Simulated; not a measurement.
# Se3Zn, r2SCAN: a self-consistent calculation at fixed positions

Program: an electronic-structure code (development build), plane waves with its own PAW datasets. The cell is a known structure type with other elements put in, then strained and with its atoms displaced. It was generated, and needn't be a real material.

## Input

Lengths are in Å, energies in eV and positions fractional. Keys for the starting density, mixing and convergence are left out.

```yaml
crystal:
  lattice:
    - [4.410836, 0.041097, -0.067703]
    - [0.041097, 4.455747, 0.122735]
    - [-0.067703, 0.122735, 4.384445]
  atoms:
    - { symbol: Se, position: [0.991505, 0.507815, 0.484565] }
    - { symbol: Se, position: [0.507212, 0.995917, 0.502854] }
    - { symbol: Se, position: [0.497522, 0.521025, 0.992985] }
    - { symbol: Zn, position: [0.00036, 0.00083, 0.994595] }
kpoints:
  mp_grid: { grid: [4, 4, 4], shift: [0.5, 0.0, 0.5] }
magnetization:
  spin_polarized: false
scf:
  occupations: { method: fermi_dirac }
  lower_state_search: "off"
hamiltonian:
  pseudopotentials: { kind: paw }
  xc: r2scan
basis:
  ecutwfc: 500
```

## Result

- Free energy: -19757.7070 eV per cell, -4939.4267 eV per atom (its zero depends on the PAW datasets)
- Energy extrapolated to zero smearing: -19757.6627 eV per cell
- Valence electrons: 60
- k-points at the start of the run: 32
- Spin: not polarised

Electrons near each atom are the smooth valence density's integral over a sphere (radii in Å: Se 1.40, Zn 1.40). The spheres may overlap, only waves up to 11 Å⁻¹ are summed, and the values aren't ionic charges.

| Atom | Electrons |
|---|---|
| Se 1 | 14.75 |
| Se 2 | 14.76 |
| Se 3 | 14.76 |
| Zn 4 | 10.77 |

Long-wave Fourier components of the smooth valence density, as its integral over the cell times exp(-iG·r), in electrons:

| h k l | d, Å | Re | Im |
|---|---|---|---|
| 0 1 0 | 4.450 | -3.11 | 2.66 |
| 1 0 0 | 4.409 | -3.23 | 1.06 |
| 0 0 1 | 4.378 | -3.16 | -0.12 |
| 0 1 1 | 3.212 | -2.62 | 1.71 |
| 1 1 0 | 3.163 | -2.70 | -1.18 |
| 1 0 -1 | 3.157 | -2.60 | 0.19 |
| 1 -1 0 | 3.101 | -2.66 | 1.30 |
| 1 0 1 | 3.058 | -2.48 | -2.73 |
| 0 1 -1 | 3.037 | -2.55 | -0.47 |
| 1 -1 -1 | 2.607 | 37.0 | 0.30 |
| 1 1 1 | 2.585 | 36.8 | 0.12 |
| 1 1 -1 | 2.543 | 36.3 | -2.76 |
| 1 -1 1 | 2.461 | 35.1 | 3.08 |
| 0 2 0 | 2.225 | 32.3 | -2.70 |

This state isn't known to be the ground state.
